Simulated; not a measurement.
# Si4As8, r2SCAN: a self-consistent calculation at fixed positions

Program: an electronic-structure code (development build), plane waves with its own PAW datasets. The cell is a slab in vacuum. It was generated, and needn't be a real material.

## Input

Lengths are in Å, energies in eV and positions fractional. Keys for the starting density, mixing and convergence are left out.

```yaml
crystal:
  lattice:
    - [5.733016, 0.0, 0.0]
    - [0.017245, -5.969657, 0.0]
    - [0.0, 0.0, 21.37086518]
  atoms:
    - { symbol: Si, position: [0.991697, 0.001258, 0.4305576] }
    - { symbol: Si, position: [0.491243, 0.003543, 0.57044367] }
    - { symbol: Si, position: [0.985851, 0.498137, 0.57322749] }
    - { symbol: Si, position: [0.50174, 0.504364, 0.43147285] }
    - { symbol: As, position: [0.384784, 0.380927, 0.53908907] }
    - { symbol: As, position: [0.875906, 0.614568, 0.46554357] }
    - { symbol: As, position: [0.615459, 0.115504, 0.39838435] }
    - { symbol: As, position: [0.113729, 0.889262, 0.60066585] }
    - { symbol: As, position: [0.611205, 0.609762, 0.60226224] }
    - { symbol: As, position: [0.115515, 0.393059, 0.39773776] }
    - { symbol: As, position: [0.375999, 0.891656, 0.46324206] }
    - { symbol: As, position: [0.88827, 0.114252, 0.53670647] }
kpoints:
  mp_grid: { grid: [3, 3, 1], shift: [0.0, 0.0, 0.0] }
magnetization:
  spin_polarized: false
scf:
  occupations: { method: methfessel_paxton, width: 0.2411 }
  lower_state_search: "off"
hamiltonian:
  pseudopotentials: { kind: paw }
  xc: r2scan
efield:
  axis: 3
  dipole_correction: true
  amplitude: -0.001
basis:
  ecutwfc: 500
```

## Result

- Free energy: -41468.5027 eV per cell, -3455.7086 eV per atom (its zero depends on the PAW datasets)
- Energy extrapolated to zero smearing: -41468.5044 eV per cell
- Valence electrons: 136
- k-points at the start of the run: 5
- Spin: not polarised

Electrons near each atom are the smooth valence density's integral over a sphere (radii in Å: Si 1.40, As 1.40). The spheres may overlap, only waves up to 11 Å⁻¹ are summed, and the values aren't ionic charges.

| Atom | Electrons |
|---|---|
| Si 1 | 3.47 |
| Si 2 | 3.46 |
| Si 3 | 3.44 |
| Si 4 | 3.44 |
| As 5 | 14.31 |
| As 6 | 14.30 |
| As 7 | 14.20 |
| As 8 | 14.25 |
| As 9 | 14.25 |
| As 10 | 14.13 |
| As 11 | 14.30 |
| As 12 | 14.34 |

Long-wave Fourier components of the smooth valence density, as its integral over the cell times exp(-iG·r), in electrons:

| h k l | d, Å | Re | Im |
|---|---|---|---|
| 0 0 1 | 21.371 | -120 | 0.47 |
| 0 0 2 | 10.685 | 77.3 | -0.85 |
| 0 0 3 | 7.124 | -26.6 | 1.07 |
| 0 1 0 | 5.970 | 0.09 | -0.81 |
| 0 1 1 | 5.750 | -12.6 | 0.52 |
| 0 1 -1 | 5.750 | 12.0 | 0.83 |
| 1 0 0 | 5.733 | 0.04 | -0.10 |
| 1 0 1 | 5.537 | -0.06 | -0.07 |
| 1 0 -1 | 5.537 | -0.21 | 0.20 |
| 0 0 4 | 5.343 | -13.9 | -1.07 |
| 0 1 2 | 5.212 | 17.3 | -0.06 |
| 0 1 -2 | 5.212 | -15.9 | -0.57 |
| 1 0 2 | 5.052 | 0.17 | 0.16 |
| 1 0 -2 | 5.052 | 0.60 | -0.04 |

This state isn't known to be the ground state.
